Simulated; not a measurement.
# O2S2La2Cu2, a composed functional: a self-consistent calculation at fixed positions

Program: an electronic-structure code (development build), plane waves with its own PAW datasets. The cell matches entry 1532334 of the Crystallography Open Database, at 0.992 times its volume per atom.

## Input

Lengths are in Å, energies in eV and positions fractional. Keys for the starting density, mixing and convergence are left out.

```yaml
crystal:
  lattice:
    - [3.98522776, 0.0, 0.0]
    - [0.0, 3.98522776, 0.0]
    - [0.0, 0.0, 8.49393769]
  atoms:
    - { symbol: O, position: [0.25, 0.75, 0.0] }
    - { symbol: O, position: [0.75, 0.25, 0.0] }
    - { symbol: S, position: [0.25, 0.25, 0.661] }
    - { symbol: S, position: [0.75, 0.75, 0.339] }
    - { symbol: La, position: [0.25, 0.25, 0.1478] }
    - { symbol: La, position: [0.75, 0.75, 0.8522] }
    - { symbol: Cu, position: [0.25, 0.75, 0.5] }
    - { symbol: Cu, position: [0.75, 0.25, 0.5] }
kpoints:
  mp_grid: { grid: [5, 5, 2], shift: [0.5, 0.5, 0.0] }
magnetization:
  spin_polarized: false
scf:
  occupations: { method: fermi_dirac }
  lower_state_search: "off"
hamiltonian:
  pseudopotentials: { kind: paw }
  xc: { exchange: rpbe, correlation: lda }
basis:
  ecutwfc: 420
```

## Result

- Free energy: -28983.6140 eV per cell, -3622.9517 eV per atom (its zero depends on the PAW datasets)
- Energy extrapolated to zero smearing: -28983.6140 eV per cell
- Valence electrons: 84
- k-points at the start of the run: 12
- Spin: not polarised

Electrons near each atom are the smooth valence density's integral over a sphere (radii in Å: O 0.95, S 1.32, La 1.40, Cu 1.40). The spheres may overlap, only waves up to 11 Å⁻¹ are summed, and the values aren't ionic charges.

| Atom | Electrons |
|---|---|
| O 1 | 5.79 |
| O 2 | 5.79 |
| S 3 | 5.53 |
| S 4 | 5.53 |
| La 5 | 8.35 |
| La 6 | 8.35 |
| Cu 7 | 18.60 |
| Cu 8 | 18.60 |

Long-wave Fourier components of the smooth valence density, as its integral over the cell times exp(-iG·r), in electrons:

| h k l | d, Å | Re | Im |
|---|---|---|---|
| 0 0 1 | 8.494 | -19.3 | 0.00 |
| 0 0 2 | 4.247 | 36.5 | 0.00 |
| 0 1 1 | 3.608 | -2.53 | 0.00 |
| 0 1 -1 | 3.608 | 2.53 | 0.00 |
| 1 0 1 | 3.608 | -2.53 | 0.00 |
| 1 0 -1 | 3.608 | 2.53 | 0.00 |
| 0 1 2 | 2.906 | -12.0 | 0.00 |
| 0 1 -2 | 2.906 | 12.0 | 0.00 |
| 1 0 2 | 2.906 | -12.0 | 0.00 |
| 1 0 -2 | 2.906 | 12.0 | 0.00 |
| 0 0 3 | 2.831 | -21.7 | 0.00 |
| 1 1 0 | 2.818 | 25.1 | 0.00 |
| 1 -1 0 | 2.818 | -25.1 | 0.00 |
| 1 1 1 | 2.675 | -20.8 | 0.00 |

This state isn't known to be the ground state.
